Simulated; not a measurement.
# Rb2Br6W, r2SCAN: a self-consistent calculation at fixed positions

Program: an electronic-structure code (development build), plane waves with its own PAW datasets. The cell matches entry 8104193 of the Crystallography Open Database, at 0.967 times its volume per atom.

## Input

Lengths are in Å, energies in eV and positions fractional. Keys for the starting density, mixing and convergence are left out.

```yaml
crystal:
  lattice:
    - [0.0, 5.1868916, 5.1868916]
    - [5.1868916, 0.0, 5.1868916]
    - [5.1868916, 5.1868916, 0.0]
  atoms:
    - { symbol: Rb, position: [0.25, 0.25, 0.25] }
    - { symbol: Rb, position: [0.75, 0.75, 0.75] }
    - { symbol: Br, position: [0.75979, 0.24021, 0.24021] }
    - { symbol: Br, position: [0.24021, 0.75979, 0.24021] }
    - { symbol: Br, position: [0.24021, 0.75979, 0.75979] }
    - { symbol: Br, position: [0.75979, 0.24021, 0.75979] }
    - { symbol: Br, position: [0.24021, 0.24021, 0.75979] }
    - { symbol: Br, position: [0.75979, 0.75979, 0.24021] }
    - { symbol: W, position: [0.0, 0.0, 0.0] }
kpoints:
  mp_grid: { grid: [3, 3, 3], shift: [0.0, 0.0, 0.0] }
magnetization:
  spin_polarized: false
scf:
  occupations: { method: fermi_dirac }
  lower_state_search: "off"
hamiltonian:
  pseudopotentials: { kind: paw }
  xc: r2scan
basis:
  ecutwfc: 500
```

## Result

- Free energy: -33721.2236 eV per cell, -3746.8026 eV per atom (its zero depends on the PAW datasets)
- Energy extrapolated to zero smearing: -33721.0924 eV per cell
- Valence electrons: 74
- k-points at the start of the run: 4
- Spin: not polarised

Electrons near each atom are the smooth valence density's integral over a sphere (radii in Å: Rb 1.40, Br 1.40, W 1.40). The spheres may overlap, only waves up to 11 Å⁻¹ are summed, and the values aren't ionic charges.

| Atom | Electrons |
|---|---|
| Rb 1 | 7.44 |
| Rb 2 | 7.44 |
| Br 3 | 6.17 |
| Br 4 | 6.17 |
| Br 5 | 6.17 |
| Br 6 | 6.17 |
| Br 7 | 6.17 |
| Br 8 | 6.17 |
| W 9 | 12.39 |

Long-wave Fourier components of the smooth valence density, as its integral over the cell times exp(-iG·r), in electrons:

| h k l | d, Å | Re | Im |
|---|---|---|---|
| 0 0 1 | 5.989 | 13.6 | 0.00 |
| 0 1 0 | 5.989 | 13.6 | 0.00 |
| 1 0 0 | 5.989 | 13.6 | 0.00 |
| 1 1 1 | 5.989 | 13.6 | 0.00 |
| 0 1 1 | 5.187 | 8.25 | 0.00 |
| 1 0 1 | 5.187 | 8.25 | 0.00 |
| 1 1 0 | 5.187 | 8.25 | 0.00 |
| 0 1 -1 | 3.668 | 11.3 | 0.00 |
| 1 0 -1 | 3.668 | 11.3 | 0.00 |
| 1 1 2 | 3.668 | 11.3 | 0.00 |
| 1 2 1 | 3.668 | 11.3 | 0.00 |
| 1 -1 0 | 3.668 | 11.3 | 0.00 |
| 2 1 1 | 3.668 | 11.3 | 0.00 |
| 0 1 2 | 3.128 | 7.20 | 0.00 |

This state isn't known to be the ground state.
